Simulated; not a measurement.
# Lu4In4Rh4, PBE: a self-consistent calculation at fixed positions

Program: an electronic-structure code (development build), plane waves with its own PAW datasets. The cell is disordered. It was generated, and needn't be a real material.

## Input

Lengths are in Å, energies in eV and positions fractional. Keys for the starting density, mixing and convergence are left out.

```yaml
crystal:
  lattice:
    - [6.372839, -0.364084, 0.459385]
    - [-1.411966, 7.053529, -0.174645]
    - [0.410702, -0.655984, 5.498109]
  atoms:
    - { symbol: Lu, position: [0.901309, 0.483702, 0.374359] }
    - { symbol: Lu, position: [0.640696, 0.403045, 0.928703] }
    - { symbol: Lu, position: [0.389886, 0.731544, 0.023327] }
    - { symbol: Lu, position: [0.746725, 0.851621, 0.367937] }
    - { symbol: In, position: [0.981736, 0.735236, 0.908302] }
    - { symbol: In, position: [0.484034, 0.242828, 0.452051] }
    - { symbol: In, position: [0.343047, 0.542611, 0.441418] }
    - { symbol: In, position: [0.775455, 0.987084, 0.870974] }
    - { symbol: Rh, position: [0.184715, 0.336312, 1.2e-05] }
    - { symbol: Rh, position: [0.032451, 0.213591, 0.59338] }
    - { symbol: Rh, position: [0.182899, 0.037776, 0.199954] }
    - { symbol: Rh, position: [0.304798, 0.992205, 0.740607] }
kpoints:
  mp_grid: { grid: [3, 3, 4], shift: [0.0, 0.5, 0.0] }
magnetization:
  spin_polarized: false
scf:
  occupations: { method: fermi_dirac }
  lower_state_search: "off"
hamiltonian:
  pseudopotentials: { kind: paw }
  xc: pbe
basis:
  ecutwfc: 420
```

## Result

- Free energy: -106931.2260 eV per cell, -8910.9355 eV per atom (its zero depends on the PAW datasets)
- Energy extrapolated to zero smearing: -106931.0911 eV per cell
- Valence electrons: 220
- k-points at the start of the run: 19
- Spin: not polarised

Electrons near each atom are the smooth valence density's integral over a sphere (radii in Å: Lu 1.40, In 1.40, Rh 1.40). The spheres may overlap, only waves up to 11 Å⁻¹ are summed, and the values aren't ionic charges.

| Atom | Electrons |
|---|---|
| Lu 1 | 23.08 |
| Lu 2 | 22.98 |
| Lu 3 | 23.15 |
| Lu 4 | 23.02 |
| In 5 | 11.90 |
| In 6 | 11.87 |
| In 7 | 11.75 |
| In 8 | 11.80 |
| Rh 9 | 16.30 |
| Rh 10 | 16.39 |
| Rh 11 | 16.43 |
| Rh 12 | 16.29 |

Long-wave Fourier components of the smooth valence density, as its integral over the cell times exp(-iG·r), in electrons:

| h k l | d, Å | Re | Im |
|---|---|---|---|
| 0 1 0 | 6.910 | -4.67 | -1.60 |
| 1 0 0 | 6.149 | 3.84 | -4.70 |
| 0 0 1 | 5.448 | 13.4 | -9.95 |
| 1 -1 0 | 5.247 | 12.6 | -1.56 |
| 0 1 -1 | 4.555 | -17.9 | 2.98 |
| 1 0 1 | 4.339 | -12.4 | -23.9 |
| 1 -1 1 | 4.205 | 4.21 | -11.8 |
| 1 1 0 | 4.136 | -7.15 | -23.6 |
| 0 1 1 | 4.046 | 10.8 | 24.2 |
| 1 0 -1 | 3.858 | -24.7 | -11.3 |
| 1 -1 -1 | 3.461 | -10.5 | 0.76 |
| 0 2 0 | 3.455 | 6.33 | 30.4 |
| 1 -2 0 | 3.369 | 45.3 | 16.6 |
| 1 1 1 | 3.304 | 31.7 | 11.0 |

This state isn't known to be the ground state.
